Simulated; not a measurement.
# Si2PrOs2, r2SCAN: a self-consistent calculation at fixed positions

Program: an electronic-structure code (development build), plane waves with its own PAW datasets. The cell is a known structure type with other elements put in, at an estimated volume. It was generated, and needn't be a real material.

## Input

Lengths are in Å, energies in eV and positions fractional. Keys for the starting density, mixing and convergence are left out.

```yaml
crystal:
  lattice:
    - [0.0, 4.209099, 0.0]
    - [4.209099, 0.0, 0.0]
    - [2.10455, 2.10455, -4.927711]
  atoms:
    - { symbol: Si, position: [0.375, 0.375, 0.25] }
    - { symbol: Si, position: [0.625, 0.625, 0.75] }
    - { symbol: Pr, position: [0.0, 0.0, 0.0] }
    - { symbol: Os, position: [0.75, 0.25, 0.5] }
    - { symbol: Os, position: [0.25, 0.75, 0.5] }
kpoints:
  mp_grid: { grid: [5, 5, 4], shift: [0.5, 0.5, 0.0] }
magnetization:
  spin_polarized: false
scf:
  occupations: { method: fermi_dirac, width: 0.0247 }
  lower_state_search: standard
hamiltonian:
  pseudopotentials: { kind: paw }
  xc: r2scan
basis:
  ecutwfc: 500
```

## Result

- Free energy: -31024.6129 eV per cell, -6204.9226 eV per atom (its zero depends on the PAW datasets)
- Energy extrapolated to zero smearing: -31024.5980 eV per cell
- Valence electrons: 53
- k-points at the start of the run: 33
- Spin: not polarised

Electrons near each atom are the smooth valence density's integral over a sphere (radii in Å: Si 1.40, Pr 1.40, Os 1.40). The spheres may overlap, only waves up to 11 Å⁻¹ are summed, and the values aren't ionic charges.

| Atom | Electrons |
|---|---|
| Si 1 | 3.97 |
| Si 2 | 3.97 |
| Pr 3 | 10.39 |
| Os 4 | 15.05 |
| Os 5 | 15.05 |

Long-wave Fourier components of the smooth valence density, as its integral over the cell times exp(-iG·r), in electrons:

| h k l | d, Å | Re | Im |
|---|---|---|---|
| 0 0 1 | 4.928 | -16.6 | 0.00 |
| 0 1 1 | 3.871 | 4.89 | 0.00 |
| 1 0 0 | 3.871 | 4.89 | 0.00 |
| 1 0 1 | 3.871 | 4.89 | 0.00 |
| 0 1 0 | 3.871 | 4.89 | 0.00 |
| 1 1 1 | 2.976 | -10.5 | 0.00 |
| 1 -1 0 | 2.976 | -10.5 | 0.00 |
| 0 1 2 | 2.590 | 5.26 | 0.00 |
| 0 1 -1 | 2.590 | 5.26 | 0.00 |
| 1 0 2 | 2.590 | 5.26 | 0.00 |
| 1 0 -1 | 2.590 | 5.26 | 0.00 |
| 1 1 0 | 2.548 | 19.2 | 0.00 |
| 1 1 2 | 2.548 | 19.2 | 0.00 |
| 1 -1 1 | 2.548 | 19.2 | 0.00 |

This state isn't known to be the ground state.
